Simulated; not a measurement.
# LaS2Rb, PBE with spin-orbit coupling: a self-consistent calculation at fixed positions

Program: an electronic-structure code (development build), plane waves with its own PAW datasets. The cell is a known structure type with other elements put in, then strained and with its atoms displaced. It was generated, and needn't be a real material.

## Input

Lengths are in Å, energies in eV and positions fractional. Keys for the starting density, mixing and convergence are left out.

```yaml
crystal:
  lattice:
    - [4.105288, 0.108271, 0.077815]
    - [-1.958878, 3.466613, -0.000228]
    - [0.084396, -2.262843, 7.890067]
  atoms:
    - { symbol: La, position: [0.518623, 0.987959, 0.512328] }
    - { symbol: S, position: [0.260964, 0.461644, 0.693646] }
    - { symbol: S, position: [0.798079, 0.555336, 0.309081] }
    - { symbol: Rb, position: [0.964653, 0.989427, 0.984867] }
kpoints:
  mp_grid: { grid: [5, 5, 3], shift: [0.0, 0.0, 0.0] }
magnetization:
  noncollinear: true
  spin_orbit: true
scf:
  occupations: { method: fermi_dirac }
hamiltonian:
  pseudopotentials: { kind: paw_fr }
  xc: pbe
basis:
  ecutwfc: 420
```

## Result

- Free energy: -11334.4732 eV per cell, -2833.6183 eV per atom (its zero depends on the PAW datasets)
- Energy extrapolated to zero smearing: -11334.4732 eV per cell
- Valence electrons: 32
- k-points at the start of the run: 38
- Spin: spinor wavefunctions, with every site's spin moment under 0.01 μB

Electrons near each atom are the smooth valence density's integral over a sphere (radii in Å: La 1.40, S 1.32, Rb 1.40). The spheres may overlap, only waves up to 11 Å⁻¹ are summed, and the values aren't ionic charges.

| Atom | Electrons |
|---|---|
| La 1 | 8.30 |
| S 2 | 5.48 |
| S 3 | 5.38 |
| Rb 4 | 7.48 |

Long-wave Fourier components of the smooth valence density, as its integral over the cell times exp(-iG·r), in electrons:

| h k l | d, Å | Re | Im |
|---|---|---|---|
| 0 0 1 | 7.910 | -5.37 | 1.44 |
| 0 0 2 | 3.955 | 5.30 | 0.24 |
| 1 0 0 | 3.607 | 0.60 | 1.57 |
| 0 1 -1 | 3.468 | 0.49 | -0.92 |
| 1 0 -1 | 3.426 | 3.42 | 1.57 |
| 1 -1 0 | 3.417 | 1.21 | 1.55 |
| 0 1 0 | 3.390 | 3.40 | 1.04 |
| 1 -1 1 | 3.344 | 2.96 | 0.79 |
| 1 0 1 | 3.154 | 13.7 | -0.49 |
| 0 1 -2 | 2.999 | 13.0 | 0.22 |
| 1 -1 -1 | 2.964 | 12.5 | -0.76 |
| 0 1 1 | 2.853 | 3.14 | 0.43 |
| 1 -1 2 | 2.826 | 2.68 | 2.18 |
| 1 0 -2 | 2.823 | 2.95 | -0.46 |

This state isn't known to be the ground state.
